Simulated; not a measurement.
# Ce2C4Si4, r2SCAN: a self-consistent calculation at fixed positions

Program: an electronic-structure code (development build), plane waves with its own PAW datasets. The cell is a known structure type with other elements put in, at an estimated volume. It was generated, and needn't be a real material.

## Input

Lengths are in Å, energies in eV and positions fractional. Keys for the starting density, mixing and convergence are left out.

```yaml
crystal:
  lattice:
    - [5.829963, 0.0, 0.0]
    - [0.0, 5.829963, 0.0]
    - [0.0, 0.0, 4.153516]
  atoms:
    - { symbol: Ce, position: [0.0, 0.0, 0.0] }
    - { symbol: Ce, position: [0.5, 0.5, 0.0] }
    - { symbol: C, position: [0.16, 0.66, 0.5] }
    - { symbol: C, position: [0.34, 0.16, 0.5] }
    - { symbol: C, position: [0.84, 0.34, 0.5] }
    - { symbol: C, position: [0.66, 0.84, 0.5] }
    - { symbol: Si, position: [0.361, 0.861, 0.5] }
    - { symbol: Si, position: [0.139, 0.361, 0.5] }
    - { symbol: Si, position: [0.639, 0.139, 0.5] }
    - { symbol: Si, position: [0.861, 0.639, 0.5] }
kpoints:
  mp_grid: { grid: [3, 3, 4], shift: [0.5, 0.5, 0.5] }
magnetization:
  spin_polarized: false
scf:
  occupations: { method: fermi_dirac, width: 0.094 }
  lower_state_search: standard
hamiltonian:
  pseudopotentials: { kind: paw }
  xc: r2scan
basis:
  ecutwfc: 500
```

## Result

- Free energy: -16738.6952 eV per cell, -1673.8695 eV per atom (its zero depends on the PAW datasets)
- Energy extrapolated to zero smearing: -16738.5274 eV per cell
- Valence electrons: 56
- k-points at the start of the run: 6
- Spin: not polarised

Electrons near each atom are the smooth valence density's integral over a sphere (radii in Å: Ce 1.40, C 1.06, Si 1.40). The spheres may overlap, only waves up to 11 Å⁻¹ are summed, and the values aren't ionic charges.

| Atom | Electrons |
|---|---|
| Ce 1 | 9.42 |
| Ce 2 | 9.42 |
| C 3 | 4.43 |
| C 4 | 4.43 |
| C 5 | 4.43 |
| C 6 | 4.43 |
| Si 7 | 5.30 |
| Si 8 | 5.30 |
| Si 9 | 5.30 |
| Si 10 | 5.30 |

Long-wave Fourier components of the smooth valence density, as its integral over the cell times exp(-iG·r), in electrons:

| h k l | d, Å | Re | Im |
|---|---|---|---|
| 0 0 1 | 4.154 | -6.37 | 0.00 |
| 1 1 0 | 4.122 | 6.87 | 0.00 |
| 1 -1 0 | 4.122 | 6.87 | 0.00 |
| 1 1 1 | 2.926 | 13.1 | 0.00 |
| 1 1 -1 | 2.926 | 13.1 | 0.00 |
| 1 -1 1 | 2.926 | 13.1 | 0.00 |
| 1 -1 -1 | 2.926 | 13.1 | 0.00 |
| 0 2 0 | 2.915 | 3.80 | 0.00 |
| 2 0 0 | 2.915 | 3.80 | 0.00 |
| 1 2 0 | 2.607 | -4.37 | 0.00 |
| 1 -2 0 | 2.607 | 4.37 | 0.00 |
| 2 1 0 | 2.607 | 4.37 | 0.00 |
| 2 -1 0 | 2.607 | -4.37 | 0.00 |
| 0 2 1 | 2.386 | 9.08 | 0.00 |

This state isn't known to be the ground state.
